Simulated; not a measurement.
# Ag2Sc2O4, a composed functional: a self-consistent calculation at fixed positions

Program: an electronic-structure code (development build), plane waves with its own PAW datasets. The cell is strained, with displaced atoms. It was generated, and needn't be a real material.

## Input

Lengths are in Å, energies in eV and positions fractional. Keys for the starting density, mixing and convergence are left out.

```yaml
crystal:
  lattice:
    - [1.608921, 2.833914, -0.00848]
    - [-1.630265, 2.846237, -0.003014]
    - [-0.020943, -0.025425, 12.381922]
  atoms:
    - { symbol: Ag, position: [0.336648, 0.331545, 0.247572] }
    - { symbol: Ag, position: [0.659014, 0.664515, 0.753898] }
    - { symbol: Sc, position: [0.010031, 0.99788, 0.001787] }
    - { symbol: Sc, position: [0.993319, 0.988584, 0.499531] }
    - { symbol: O, position: [0.325584, 0.336376, 0.080059] }
    - { symbol: O, position: [0.655451, 0.67247, 0.581355] }
    - { symbol: O, position: [0.332455, 0.342773, 0.415775] }
    - { symbol: O, position: [0.658142, 0.665467, 0.917374] }
kpoints:
  mp_grid: { grid: [6, 6, 2], shift: [0.5, 0.5, 0.5] }
magnetization:
  spin_polarized: false
scf:
  occupations: { method: fermi_dirac }
  lower_state_search: "off"
hamiltonian:
  pseudopotentials: { kind: paw }
  xc: { exchange: r2scan, correlation: pbe }
basis:
  ecutwfc: 500
```

## Result

- Free energy: -21772.2032 eV per cell, -2721.5254 eV per atom (its zero depends on the PAW datasets)
- Energy extrapolated to zero smearing: -21772.2032 eV per cell
- Valence electrons: 84
- k-points at the start of the run: 36
- Spin: not polarised

Electrons near each atom are the smooth valence density's integral over a sphere (radii in Å: Ag 1.40, Sc 1.40, O 0.95). The spheres may overlap, only waves up to 11 Å⁻¹ are summed, and the values aren't ionic charges.

| Atom | Electrons |
|---|---|
| Ag 1 | 18.09 |
| Ag 2 | 18.09 |
| Sc 3 | 9.90 |
| Sc 4 | 9.87 |
| O 5 | 5.78 |
| O 6 | 5.76 |
| O 7 | 5.76 |
| O 8 | 5.78 |

Long-wave Fourier components of the smooth valence density, as the integral over the cell of the density times exp(-iG·r), in electrons:

| h k l | d, Å | Re | Im |
|---|---|---|---|
| 0 0 1 | 12.382 | 0.78 | -0.15 |
| 0 0 2 | 6.191 | -3.81 | 0.37 |
| 0 0 3 | 4.127 | -1.51 | -0.29 |
| 0 0 4 | 3.095 | 30.0 | -0.98 |
| 1 1 0 | 2.840 | -7.82 | -0.07 |
| 0 1 0 | 2.823 | -9.19 | 0.60 |
| 1 0 0 | 2.805 | -9.91 | -0.70 |
| 1 1 -1 | 2.771 | -28.8 | -1.78 |
| 1 1 1 | 2.766 | 28.0 | -0.59 |
| 0 1 1 | 2.753 | -27.9 | -0.61 |
| 0 1 -1 | 2.752 | 27.4 | -0.35 |
| 1 0 -1 | 2.738 | 27.1 | 0.04 |
| 1 0 1 | 2.732 | -27.1 | -1.30 |
| 1 1 -2 | 2.585 | 16.8 | 0.41 |

This state isn't known to be the ground state.
